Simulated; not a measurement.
# Zn2AgAu, a composed functional: a self-consistent calculation at fixed positions

Program: an electronic-structure code (development build), plane waves with its own PAW datasets. The cell matches entry 2310025 of the Crystallography Open Database, at 1.007 times its volume per atom.

## Input

Lengths are in Å, energies in eV and positions fractional. Keys for the starting density, mixing and convergence are left out.

```yaml
crystal:
  lattice:
    - [0.0, 3.15545, 3.15545]
    - [3.15545, 0.0, 3.15545]
    - [3.15545, 3.15545, 0.0]
  atoms:
    - { symbol: Zn, position: [0.25, 0.25, 0.25] }
    - { symbol: Zn, position: [0.75, 0.75, 0.75] }
    - { symbol: Ag, position: [0.0, 0.0, 0.0] }
    - { symbol: Au, position: [0.5, 0.5, 0.5] }
kpoints:
  mp_grid: { grid: [3, 3, 3], shift: [0, 0, 0] }
magnetization:
  spin_polarized: false
scf:
  occupations: { method: fermi_dirac, width: 0.013 }
hamiltonian:
  pseudopotentials: { kind: paw }
  xc:
    exchange: hjs_pbesol
    correlation: pbesol
    exx: { coeff: 0.244, omega: 0.289 }
basis:
  ecutwfc: 420
```

## Result

The hybrid ran on the mesh above. Its free energy and density were then corrected to a 5×5×5 mesh, by adding the change that a PBEsol run showed between the two meshes.

- Free energy: -27172.6661 eV per cell, -6793.1665 eV per atom (its zero depends on the PAW datasets)
- Valence electrons: 62
- k-points at the start of the run: 4
- Spin: not polarised

Electrons near each atom are the smooth valence density's integral over a sphere (radii in Å: Zn 1.40, Ag 1.40, Au 1.40). The spheres may overlap, only waves up to 11 Å⁻¹ are summed, and the values aren't ionic charges.

| Atom | Electrons |
|---|---|
| Zn 1 | 11.36 |
| Zn 2 | 11.36 |
| Ag 3 | 18.19 |
| Au 4 | 17.95 |

Long-wave Fourier components of the smooth valence density, as its integral over the cell times exp(-iG·r), in electrons:

| h k l | d, Å | Re | Im |
|---|---|---|---|
| 1 1 1 | 3.644 | 0.68 | 0.00 |
| 0 0 1 | 3.644 | 0.68 | 0.00 |
| 0 1 0 | 3.644 | 0.68 | 0.00 |
| 1 0 0 | 3.644 | 0.68 | 0.00 |
| 0 1 1 | 3.155 | 8.00 | 0.00 |
| 1 0 1 | 3.155 | 8.00 | 0.00 |
| 1 1 0 | 3.155 | 8.00 | 0.00 |
| 1 1 2 | 2.231 | 31.8 | 0.00 |
| 1 2 1 | 2.231 | 31.8 | 0.00 |
| 1 -1 0 | 2.231 | 31.8 | 0.00 |
| 2 1 1 | 2.231 | 31.8 | 0.00 |
| 0 1 -1 | 2.231 | 31.8 | 0.00 |
| 1 0 -1 | 2.231 | 31.8 | 0.00 |
| 0 2 1 | 1.903 | 1.36 | 0.00 |

This state isn't known to be the ground state.
